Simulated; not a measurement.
# Y2S6K2, PBEsol: a self-consistent calculation at fixed positions

Program: an electronic-structure code (development build), plane waves with its own PAW datasets. The cell is a known structure type with other elements put in, at an estimated volume. It was generated, and needn't be a real material.

## Input

Lengths are in Å, energies in eV and positions fractional. Keys for the starting density, mixing and convergence are left out.

```yaml
crystal:
  lattice:
    - [6.991085, 0.0, 0.0]
    - [-3.495542, 6.054459, 0.0]
    - [0.0, 0.0, 5.99975]
  atoms:
    - { symbol: "Y", position: [0.0, 0.0, 0.0] }
    - { symbol: "Y", position: [0.0, 0.0, 0.5] }
    - { symbol: S, position: [0.1655, 0.331, 0.25] }
    - { symbol: S, position: [0.8345, 0.1655, 0.75] }
    - { symbol: S, position: [0.669, 0.8345, 0.25] }
    - { symbol: S, position: [0.8345, 0.669, 0.75] }
    - { symbol: S, position: [0.1655, 0.8345, 0.25] }
    - { symbol: S, position: [0.331, 0.1655, 0.75] }
    - { symbol: K, position: [0.3333, 0.6667, 0.75] }
    - { symbol: K, position: [0.6666, 0.3333, 0.25] }
kpoints:
  mp_grid: { grid: [3, 3, 3], shift: [0.0, 0.0, 0.0] }
magnetization:
  spin_polarized: false
scf:
  occupations: { method: fermi_dirac }
  lower_state_search: "off"
hamiltonian:
  pseudopotentials: { kind: paw }
  xc: pbesol
basis:
  ecutwfc: 420
```

## Result

- Free energy: -15940.0891 eV per cell, -1594.0089 eV per atom (its zero depends on the PAW datasets)
- Energy extrapolated to zero smearing: -15939.9655 eV per cell
- Valence electrons: 76
- k-points at the start of the run: 8
- Spin: not polarised

Electrons near each atom are the smooth valence density's integral over a sphere (radii in Å: Y 1.40, S 1.32, K 1.40). The spheres may overlap, only waves up to 11 Å⁻¹ are summed, and the values aren't ionic charges.

| Atom | Electrons |
|---|---|
| Y 1 | 9.46 |
| Y 2 | 9.46 |
| S 3 | 5.25 |
| S 4 | 5.25 |
| S 5 | 5.25 |
| S 6 | 5.25 |
| S 7 | 5.25 |
| S 8 | 5.25 |
| K 9 | 7.80 |
| K 10 | 7.80 |

Long-wave Fourier components of the smooth valence density, as its integral over the cell times exp(-iG·r), in electrons:

| h k l | d, Å | Re | Im |
|---|---|---|---|
| 0 1 0 | 6.054 | 15.4 | 0.00 |
| 1 0 0 | 6.054 | 15.4 | 0.00 |
| 1 -1 0 | 6.054 | 15.4 | 0.00 |
| 0 1 1 | 4.262 | -4.30 | 0.00 |
| 0 1 -1 | 4.262 | 4.30 | 0.00 |
| 1 -1 1 | 4.262 | -4.30 | 0.00 |
| 1 -1 -1 | 4.262 | 4.30 | 0.00 |
| 1 0 1 | 4.262 | 4.30 | 0.00 |
| 1 0 -1 | 4.262 | -4.30 | 0.00 |
| 1 1 0 | 3.495 | 17.3 | 0.00 |
| 1 -2 0 | 3.495 | 17.3 | 0.00 |
| 2 -1 0 | 3.495 | 17.3 | 0.01 |
| 0 2 0 | 3.027 | -2.25 | 0.00 |
| 2 0 0 | 3.027 | -2.24 | 0.00 |

This state isn't known to be the ground state.
